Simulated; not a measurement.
# Hf2F4, PBE: a self-consistent calculation at fixed positions

Program: an electronic-structure code (development build), plane waves with its own PAW datasets. The cell is a known structure type with other elements put in, at an estimated volume. It was generated, and needn't be a real material.

## Input

Lengths are in Å, energies in eV and positions fractional. Keys for the starting density, mixing and convergence are left out.

```yaml
crystal:
  lattice:
    - [5.185162, 0.0, 0.0]
    - [0.0, 5.185162, 0.0]
    - [0.0, 0.0, 3.521641]
  atoms:
    - { symbol: Hf, position: [0.0, 0.0, 0.0] }
    - { symbol: Hf, position: [0.5, 0.5, 0.5] }
    - { symbol: F, position: [0.305, 0.305, 0.0] }
    - { symbol: F, position: [0.195, 0.805, 0.5] }
    - { symbol: F, position: [0.695, 0.695, 0.0] }
    - { symbol: F, position: [0.805, 0.195, 0.5] }
kpoints:
  mp_grid: { grid: [4, 4, 5], shift: [0.0, 0.0, 0.5] }
magnetization:
  spin_polarized: false
scf:
  occupations: { method: fermi_dirac }
  lower_state_search: "off"
hamiltonian:
  pseudopotentials: { kind: paw }
  xc: pbe
basis:
  ecutwfc: 420
```

## Result

- Free energy: -34677.4337 eV per cell, -5779.5723 eV per atom (its zero depends on the PAW datasets)
- Energy extrapolated to zero smearing: -34677.3300 eV per cell
- Valence electrons: 80
- k-points at the start of the run: 18
- Spin: not polarised

Electrons near each atom are the smooth valence density's integral over a sphere (radii in Å: Hf 1.40, F 0.96). The spheres may overlap, only waves up to 11 Å⁻¹ are summed, and the values aren't ionic charges.

| Atom | Electrons |
|---|---|
| Hf 1 | 23.88 |
| Hf 2 | 23.88 |
| F 3 | 6.73 |
| F 4 | 6.73 |
| F 5 | 6.73 |
| F 6 | 6.73 |

Long-wave Fourier components of the smooth valence density, as its integral over the cell times exp(-iG·r), in electrons:

| h k l | d, Å | Re | Im |
|---|---|---|---|
| 1 1 0 | 3.667 | 41.5 | 0.00 |
| 1 -1 0 | 3.667 | 41.5 | 0.00 |
| 0 1 1 | 2.913 | 26.8 | 0.00 |
| 0 1 -1 | 2.913 | 26.8 | 0.00 |
| 1 0 1 | 2.913 | 26.8 | 0.00 |
| 1 0 -1 | 2.913 | 26.8 | 0.00 |
| 0 2 0 | 2.593 | 15.9 | 0.00 |
| 2 0 0 | 2.593 | 15.9 | 0.00 |
| 1 1 1 | 2.540 | -17.2 | 0.00 |
| 1 1 -1 | 2.540 | -17.2 | 0.00 |
| 1 -1 1 | 2.540 | 17.2 | 0.00 |
| 1 -1 -1 | 2.540 | 17.2 | 0.00 |
| 1 2 0 | 2.319 | 11.1 | 0.00 |
| 1 -2 0 | 2.319 | -11.1 | 0.00 |

This state isn't known to be the ground state.
